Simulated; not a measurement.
# Y2Cr2O8, a composed functional: a self-consistent calculation at fixed positions

Program: an electronic-structure code (development build), plane waves with its own PAW datasets. The cell is a slab in vacuum. It was generated, and needn't be a real material.

## Input

Lengths are in Å, energies in eV and positions fractional. Keys for the starting density, mixing and convergence are left out.

```yaml
crystal:
  lattice:
    - [5.84485, 0.0, 0.0]
    - [-1.643223, 5.620221, 0.0]
    - [0.0, 0.0, 20.4811925]
  atoms:
    - { symbol: "Y", position: [0.063594, 0.94266, 0.4150149] }
    - { symbol: "Y", position: [0.862786, 0.11041, 0.5849851] }
    - { symbol: Cr, position: [0.28722, 0.710666, 0.52235809] }
    - { symbol: Cr, position: [0.666964, 0.327032, 0.46784015] }
    - { symbol: O, position: [0.079065, 0.893405, 0.53382226] }
    - { symbol: O, position: [0.404396, 0.238211, 0.43341589] }
    - { symbol: O, position: [0.320082, 0.699062, 0.44662221] }
    - { symbol: O, position: [0.78632, 0.585613, 0.43702419] }
    - { symbol: O, position: [0.837267, 0.160134, 0.46665978] }
    - { symbol: O, position: [0.149459, 0.465143, 0.56433188] }
    - { symbol: O, position: [0.631433, 0.374736, 0.55173383] }
    - { symbol: O, position: [0.519217, 0.832097, 0.56015074] }
kpoints:
  mp_grid: { grid: [3, 3, 1], shift: [0.0, 0.0, 0.0] }
magnetization:
  spin_polarized: false
scf:
  occupations: { method: fermi_dirac, width: 0.0206 }
  lower_state_search: "off"
hamiltonian:
  pseudopotentials: { kind: paw }
  xc: { exchange: { pbe: 0.76, rpw86: 0.24 }, correlation: pbe }
efield:
  axis: 3
  dipole_correction: true
basis:
  ecutwfc: 420
```

## Result

- Free energy: -19037.5974 eV per cell, -1586.4664 eV per atom (its zero depends on the PAW datasets)
- Energy extrapolated to zero smearing: -19037.5835 eV per cell
- Valence electrons: 98
- k-points at the start of the run: 5
- Spin: not polarised

Electrons near each atom are the smooth valence density's integral over a sphere (radii in Å: Y 1.40, Cr 1.40, O 0.95). The spheres may overlap, only waves up to 11 Å⁻¹ are summed, and the values aren't ionic charges.

| Atom | Electrons |
|---|---|
| Y 1 | 8.79 |
| Y 2 | 8.81 |
| Cr 3 | 16.95 |
| Cr 4 | 17.00 |
| O 5 | 5.64 |
| O 6 | 5.75 |
| O 7 | 5.79 |
| O 8 | 5.77 |
| O 9 | 5.86 |
| O 10 | 5.69 |
| O 11 | 5.58 |
| O 12 | 5.86 |

Long-wave Fourier components of the smooth valence density, as its integral over the cell times exp(-iG·r), in electrons:

| h k l | d, Å | Re | Im |
|---|---|---|---|
| 0 0 1 | 20.481 | -90.8 | -1.05 |
| 0 0 2 | 10.241 | 71.6 | 1.81 |
| 0 0 3 | 6.827 | -45.6 | -2.15 |
| 0 1 0 | 5.620 | -0.20 | -0.30 |
| 1 0 0 | 5.610 | 0.07 | 1.28 |
| 0 1 1 | 5.420 | 0.36 | 0.11 |
| 0 1 -1 | 5.420 | 2.10 | -0.25 |
| 1 0 1 | 5.411 | 0.92 | -0.59 |
| 1 0 -1 | 5.411 | 1.00 | -1.34 |
| 0 0 4 | 5.120 | 19.1 | 2.07 |
| 0 1 2 | 4.927 | -1.12 | 0.52 |
| 0 1 -2 | 4.927 | -6.36 | 1.57 |
| 1 0 2 | 4.920 | -4.54 | -0.73 |
| 1 0 -2 | 4.920 | -2.42 | 1.01 |

This state isn't known to be the ground state.
